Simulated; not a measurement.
# Am2Br2O2, PBE: a self-consistent calculation at fixed positions

Program: an electronic-structure code (development build), plane waves with its own PAW datasets. The cell matches entry 1530991 of the Crystallography Open Database, at 1.015 times its volume per atom.

## Input

Lengths are in Å, energies in eV and positions fractional. Keys for the starting density, mixing and convergence are left out.

```yaml
crystal:
  lattice:
    - [4.001974, 0.0, 0.0]
    - [0.0, 4.001974, 0.0]
    - [0.0, 0.0, 7.682342]
  atoms:
    - { symbol: Am, position: [0.0, 0.5, 0.1789] }
    - { symbol: Am, position: [0.5, 0.0, 0.8211] }
    - { symbol: Br, position: [0.0, 0.5, 0.6183] }
    - { symbol: Br, position: [0.5, 0.0, 0.3817] }
    - { symbol: O, position: [0.0, 0.0, 0.0] }
    - { symbol: O, position: [0.5, 0.5, 0.0] }
kpoints:
  mp_grid: { grid: [5, 5, 3], shift: [0.5, 0.5, 0.0] }
magnetization:
  spin_polarized: false
scf:
  occupations: { method: fermi_dirac, width: 0.0363 }
  lower_state_search: "off"
hamiltonian:
  pseudopotentials: { kind: paw }
  xc: pbe
basis:
  ecutwfc: 420
```

## Result

- Free energy: -37932.3400 eV per cell, -6322.0567 eV per atom (its zero depends on the PAW datasets)
- Energy extrapolated to zero smearing: -37932.2352 eV per cell
- Valence electrons: 60
- k-points at the start of the run: 12
- Spin: not polarised

Electrons near each atom are the smooth valence density's integral over a sphere (radii in Å: Am 1.40, Br 1.40, O 0.95). The spheres may overlap, only waves up to 11 Å⁻¹ are summed, and the values aren't ionic charges.

| Atom | Electrons |
|---|---|
| Am 1 | 14.25 |
| Am 2 | 14.25 |
| Br 3 | 6.10 |
| Br 4 | 6.10 |
| O 5 | 5.61 |
| O 6 | 5.61 |

Long-wave Fourier components of the smooth valence density, as the integral over the cell of the density times exp(-iG·r), in electrons:

| h k l | d, Å | Re | Im |
|---|---|---|---|
| 0 0 1 | 7.682 | 15.5 | 0.00 |
| 0 0 2 | 3.841 | -2.64 | 0.00 |
| 0 1 1 | 3.549 | 0.00 | 13.2 |
| 0 1 -1 | 3.549 | 0.00 | -13.2 |
| 1 0 1 | 3.549 | 0.00 | -13.2 |
| 1 0 -1 | 3.549 | 0.00 | 13.2 |
| 1 1 0 | 2.830 | -12.5 | 0.00 |
| 1 -1 0 | 2.830 | -12.5 | 0.00 |
| 0 1 2 | 2.771 | 0.00 | 17.1 |
| 0 1 -2 | 2.771 | 0.00 | -17.1 |
| 1 0 2 | 2.771 | 0.00 | -17.1 |
| 1 0 -2 | 2.771 | 0.00 | 17.1 |
| 1 1 1 | 2.655 | 5.08 | 0.00 |
| 1 1 -1 | 2.655 | 5.08 | 0.00 |

This state isn't known to be the ground state.
